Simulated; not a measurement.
# Bi2O4Cl2Sr2, PBE: a self-consistent calculation at fixed positions

Program: an electronic-structure code (development build), plane waves with its own PAW datasets. The cell is a known structure type with other elements put in, then strained and with its atoms displaced. It was generated, and needn't be a real material.

## Input

Lengths are in Å, energies in eV and positions fractional. Keys for the starting density, mixing and convergence are left out.

```yaml
crystal:
  lattice:
    - [5.901636, 0.178467, 0.113701]
    - [2.752402, -6.167244, 0.116631]
    - [-0.111304, 0.052636, -5.522283]
  atoms:
    - { symbol: Bi, position: [0.075273, 0.83652, 0.745622] }
    - { symbol: Bi, position: [0.922697, 0.156982, 0.248789] }
    - { symbol: O, position: [0.244993, 0.994928, 0.992042] }
    - { symbol: O, position: [0.763081, 0.000687, 0.503561] }
    - { symbol: O, position: [0.757098, 0.997268, 0.999305] }
    - { symbol: O, position: [0.244191, 0.997786, 0.497292] }
    - { symbol: Cl, position: [0.741282, 0.5112, 0.744065] }
    - { symbol: Cl, position: [0.252689, 0.49192, 0.251324] }
    - { symbol: Sr, position: [0.392644, 0.211146, 0.741537] }
    - { symbol: Sr, position: [0.602866, 0.789877, 0.245057] }
kpoints:
  mp_grid: { grid: [4, 3, 3], shift: [0.0, 0.0, 0.0] }
magnetization:
  spin_polarized: false
scf:
  occupations: { method: gaussian, width: 0.1929 }
  lower_state_search: "off"
hamiltonian:
  pseudopotentials: { kind: paw }
  xc: pbe
basis:
  ecutwfc: 420
```

## Result

- Free energy: -36320.1411 eV per cell, -3632.0141 eV per atom (its zero depends on the PAW datasets)
- Energy extrapolated to zero smearing: -36320.1411 eV per cell
- Valence electrons: 88
- k-points at the start of the run: 19
- Spin: not polarised

Electrons near each atom are the smooth valence density's integral over a sphere (radii in Å: Bi 1.40, O 0.95, Cl 1.28, Sr 1.40). The spheres may overlap, only waves up to 11 Å⁻¹ are summed, and the values aren't ionic charges.

| Atom | Electrons |
|---|---|
| Bi 1 | 12.81 |
| Bi 2 | 12.79 |
| O 3 | 5.68 |
| O 4 | 5.69 |
| O 5 | 5.68 |
| O 6 | 5.68 |
| Cl 7 | 6.20 |
| Cl 8 | 6.20 |
| Sr 9 | 8.11 |
| Sr 10 | 8.10 |

Long-wave Fourier components of the smooth valence density, as its integral over the cell times exp(-iG·r), in electrons:

| h k l | d, Å | Re | Im |
|---|---|---|---|
| 0 1 0 | 6.247 | 28.1 | 0.72 |
| 0 0 1 | 5.518 | -0.68 | 0.33 |
| 1 0 0 | 5.460 | 9.80 | -0.07 |
| 1 1 0 | 5.203 | 9.42 | 0.38 |
| 0 1 -1 | 4.179 | 5.79 | 0.49 |
| 0 1 1 | 4.093 | -5.56 | 0.33 |
| 1 0 -1 | 3.937 | -7.30 | 0.37 |
| 1 1 -1 | 3.872 | 7.47 | -0.09 |
| 1 0 1 | 3.828 | 6.63 | 0.35 |
| 1 1 1 | 3.705 | -7.87 | -0.53 |
| 1 -1 0 | 3.505 | 7.34 | 0.06 |
| 1 2 0 | 3.304 | 6.50 | 0.04 |
| 0 2 0 | 3.123 | 10.2 | 0.16 |
| 1 -1 -1 | 2.967 | -31.2 | 0.61 |

This state isn't known to be the ground state.
